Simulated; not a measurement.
# Cu2Al2S4, a composed functional: a self-consistent calculation at fixed positions

Program: an electronic-structure code (development build), plane waves with its own PAW datasets. The cell is disordered. It was generated, and needn't be a real material.

## Input

Lengths are in Å, energies in eV and positions fractional. Keys for the starting density, mixing and convergence are left out.

```yaml
crystal:
  lattice:
    - [5.300475, -0.593271, -0.247284]
    - [0.310535, 4.984535, 0.213043]
    - [0.380439, -0.224355, 5.995845]
  atoms:
    - { symbol: Cu, position: [0.718363, 0.359706, 0.524487] }
    - { symbol: Cu, position: [0.845731, 0.866651, 0.75681] }
    - { symbol: Al, position: [0.816022, 0.411565, 0.052131] }
    - { symbol: Al, position: [0.283449, 0.422716, 0.257602] }
    - { symbol: S, position: [0.417968, 0.106569, 0.915337] }
    - { symbol: S, position: [0.886954, 0.920662, 0.225167] }
    - { symbol: S, position: [0.190672, 0.471972, 0.700236] }
    - { symbol: S, position: [0.27211, 0.929522, 0.482711] }
kpoints:
  mp_grid: { grid: [4, 4, 3], shift: [0.5, 0.5, 0.0] }
magnetization:
  spin_polarized: false
scf:
  occupations: { method: fermi_dirac }
  lower_state_search: "off"
hamiltonian:
  pseudopotentials: { kind: paw }
  xc:
    exchange: { pbe: { weight: 1.0, kappa: 1.018, mu: 0.158 } }
    correlation: pbe
basis:
  ecutwfc: 420
```

## Result

- Free energy: -17815.9699 eV per cell, -2226.9962 eV per atom (its zero depends on the PAW datasets)
- Energy extrapolated to zero smearing: -17815.8917 eV per cell
- Valence electrons: 68
- k-points at the start of the run: 24
- Spin: not polarised

Electrons near each atom are the smooth valence density's integral over a sphere (radii in Å: Cu 1.40, Al 1.40, S 1.32). The spheres may overlap, only waves up to 11 Å⁻¹ are summed, and the values aren't ionic charges.

| Atom | Electrons |
|---|---|
| Cu 1 | 18.05 |
| Cu 2 | 18.03 |
| Al 3 | 1.72 |
| Al 4 | 1.69 |
| S 5 | 5.04 |
| S 6 | 5.02 |
| S 7 | 5.05 |
| S 8 | 5.03 |

Long-wave Fourier components of the smooth valence density, as the integral over the cell of the density times exp(-iG·r), in electrons:

| h k l | d, Å | Re | Im |
|---|---|---|---|
| 0 0 1 | 6.011 | -16.3 | 19.4 |
| 1 0 0 | 5.331 | 7.16 | 22.9 |
| 0 1 0 | 4.992 | 4.87 | -1.51 |
| 1 0 1 | 4.031 | -8.44 | -4.99 |
| 1 0 -1 | 3.947 | 11.9 | -16.3 |
| 0 1 1 | 3.860 | 3.54 | 14.1 |
| 0 1 -1 | 3.821 | 17.6 | 4.42 |
| 1 -1 0 | 3.741 | 5.01 | -12.0 |
| 1 1 0 | 3.554 | 7.10 | 11.0 |
| 1 -1 1 | 3.186 | 9.82 | 20.1 |
| 1 -1 -1 | 3.166 | 11.5 | 0.94 |
| 1 1 1 | 3.088 | -28.5 | 4.68 |
| 1 1 -1 | 3.031 | -2.15 | 14.4 |
| 0 0 2 | 3.005 | -1.49 | -2.81 |

This state isn't known to be the ground state.
